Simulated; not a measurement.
# InAg2Gd, r2SCAN +U with spin-orbit coupling: a self-consistent calculation at fixed positions

Program: an electronic-structure code (development build), plane waves with its own PAW datasets. The cell is a known structure type with other elements put in, at an estimated volume. It was generated, and needn't be a real material.

## Input

Lengths are in Å, energies in eV and positions fractional. Keys for the starting density, mixing and convergence are left out.

```yaml
crystal:
  lattice:
    - [0.0, 3.533821, 3.533821]
    - [3.533821, 0.0, 3.533821]
    - [3.533821, 3.533821, 0.0]
  atoms:
    - { symbol: In, position: [0.5, 0.5, 0.5] }
    - { symbol: Ag, position: [0.25, 0.25, 0.25] }
    - { symbol: Ag, position: [0.75, 0.75, 0.75] }
    - { symbol: Gd, position: [0.0, 0.0, 0.0], spin: 7, spin_axis: [0.70711, 0.70711, 0.0] }
kpoints:
  mp_grid: { grid: [5, 5, 5], shift: [0.0, 0.0, 0.0] }
magnetization:
  noncollinear: true
  spin_orbit: true
scf:
  occupations: { method: fermi_dirac }
hamiltonian:
  pseudopotentials: { kind: paw_fr }
  xc: r2scan
  hubbard:
    projectors: all-electron-ortho-atomic
    sites: [{ species: Gd, l: f, u_eff: 6.7 }]
basis:
  ecutwfc: 500
```

## Result

- Free energy: -30123.5315 eV per cell, -7530.8829 eV per atom (its zero depends on the PAW datasets)
- Energy extrapolated to zero smearing: -30123.5120 eV per cell
- Valence electrons: 69
- k-points at the start of the run: 27
- Spin: spinor wavefunctions
- Total spin moment of the cell: about (5.1, 5.1, 0.0) μB

Electrons near each atom are the smooth valence density's integral over a sphere (radii in Å: In 1.40, Ag 1.40, Gd 1.40). The spheres may overlap, only waves up to 11 Å⁻¹ are summed, and the values aren't ionic charges. The spin moments are the program's own, under a smooth weight round each atom that overlaps its neighbours', so an atom can show some of a neighbour's spin and they needn't add up to the total.

| Atom | Electrons | Spin moment (x, y, z), μB |
|---|---|---|
| In 1 | 11.44 | -0.01, -0.01, 0.00 |
| Ag 2 | 18.12 | 0.00, 0.00, 0.00 |
| Ag 3 | 18.12 | 0.00, 0.00, 0.00 |
| Gd 4 | 15.65 | 4.81, 4.81, 0.00 |

Eigenvalues of the Hubbard occupation matrices (spin and orbital together):

- Gd 4 4f: 0.00 0.00 0.00 0.00 0.00 0.00 0.00 1.00 1.00 1.00 1.00 1.00 1.00 1.00

Long-wave Fourier components of the smooth valence density, as its integral over the cell times exp(-iG·r), in electrons:

| h k l | d, Å | Re | Im |
|---|---|---|---|
| 0 0 1 | 4.080 | 3.38 | 0.00 |
| 0 1 0 | 4.080 | 3.38 | 0.00 |
| 1 0 0 | 4.080 | 3.38 | 0.00 |
| 1 1 1 | 4.080 | 3.38 | 0.00 |
| 0 1 1 | 3.534 | -7.75 | 0.00 |
| 1 0 1 | 3.534 | -7.75 | 0.00 |
| 1 1 0 | 3.534 | -7.75 | 0.00 |
| 0 1 -1 | 2.499 | 36.5 | 0.00 |
| 1 0 -1 | 2.499 | 36.5 | 0.00 |
| 1 1 2 | 2.499 | 36.5 | 0.00 |
| 1 2 1 | 2.499 | 36.5 | 0.00 |
| 1 -1 0 | 2.499 | 36.5 | 0.00 |
| 2 1 1 | 2.499 | 36.5 | 0.00 |
| 0 1 2 | 2.131 | 1.98 | 0.00 |

This state isn't known to be the ground state.
